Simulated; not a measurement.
# RbF3V, PBE with spin-orbit coupling: a self-consistent calculation at fixed positions

Program: an electronic-structure code (development build), plane waves with its own PAW datasets. The cell is strained, with displaced atoms. It was generated, and needn't be a real material.

## Input

Lengths are in Å, energies in eV and positions fractional. Keys for the starting density, mixing and convergence are left out.

```yaml
crystal:
  lattice:
    - [4.147592, 0.015263, 0.076633]
    - [0.015263, 4.172302, -0.052128]
    - [0.076633, -0.052128, 4.170625]
  atoms:
    - { symbol: Rb, position: [0.981532, 0.968354, 0.993229] }
    - { symbol: F, position: [0.487636, 0.513998, 0.001123] }
    - { symbol: F, position: [0.998324, 0.489426, 0.497012] }
    - { symbol: F, position: [0.507582, 0.995857, 0.521602] }
    - { symbol: V, position: [0.486348, 0.500225, 0.490836], spin: 2, spin_axis: [0.01837, -0.0125, 0.99975] }
kpoints:
  mp_grid: { grid: [4, 4, 4], shift: [0.5, 0.5, 0.5] }
magnetization:
  noncollinear: true
  spin_orbit: true
scf:
  occupations: { method: fermi_dirac }
hamiltonian:
  pseudopotentials: { kind: paw_fr }
  xc: pbe
basis:
  ecutwfc: 420
```

## Result

- Free energy: -8610.0830 eV per cell, -1722.0166 eV per atom (its zero depends on the PAW datasets)
- Energy extrapolated to zero smearing: -8610.0821 eV per cell
- Valence electrons: 43
- k-points at the start of the run: 64
- Spin: spinor wavefunctions
- Total spin moment of the cell: about (0.1, 0.0, 3.0) μB

Electrons near each atom are the smooth valence density's integral over a sphere (radii in Å: Rb 1.40, F 0.96, V 1.40). The spheres may overlap, only waves up to 11 Å⁻¹ are summed, and the values aren't ionic charges. The spin moments are the program's own, under a smooth weight round each atom that overlaps its neighbours', so an atom can show some of a neighbour's spin and they needn't add up to the total.

| Atom | Electrons | Spin moment (x, y, z), μB |
|---|---|---|
| Rb 1 | 7.50 | 0.00, 0.00, 0.01 |
| F 2 | 6.74 | 0.00, 0.00, 0.21 |
| F 3 | 6.74 | 0.00, 0.00, 0.23 |
| F 4 | 6.73 | 0.00, 0.00, 0.21 |
| V 5 | 12.31 | 0.04, -0.03, 2.40 |

Long-wave Fourier components of the smooth valence density, as its integral over the cell times exp(-iG·r), in electrons:

| h k l | d, Å | Re | Im |
|---|---|---|---|
| 0 1 0 | 4.171 | -10.5 | 1.46 |
| 0 0 1 | 4.168 | -10.4 | 0.35 |
| 1 0 0 | 4.145 | -10.4 | -0.31 |
| 1 0 1 | 2.995 | 6.82 | 0.31 |
| 0 1 -1 | 2.986 | 7.03 | -0.04 |
| 1 1 0 | 2.952 | 6.71 | 1.61 |
| 1 -1 0 | 2.929 | 6.76 | 2.00 |
| 0 1 1 | 2.912 | 6.71 | 3.00 |
| 1 0 -1 | 2.886 | 6.71 | 0.58 |
| 1 -1 1 | 2.447 | 10.2 | -1.60 |
| 1 1 1 | 2.419 | 9.99 | -0.37 |
| 1 1 -1 | 2.399 | 9.95 | 1.40 |
| 1 -1 -1 | 2.348 | 9.74 | 0.19 |
| 0 2 0 | 2.086 | 20.5 | 0.82 |

This state isn't known to be the ground state.
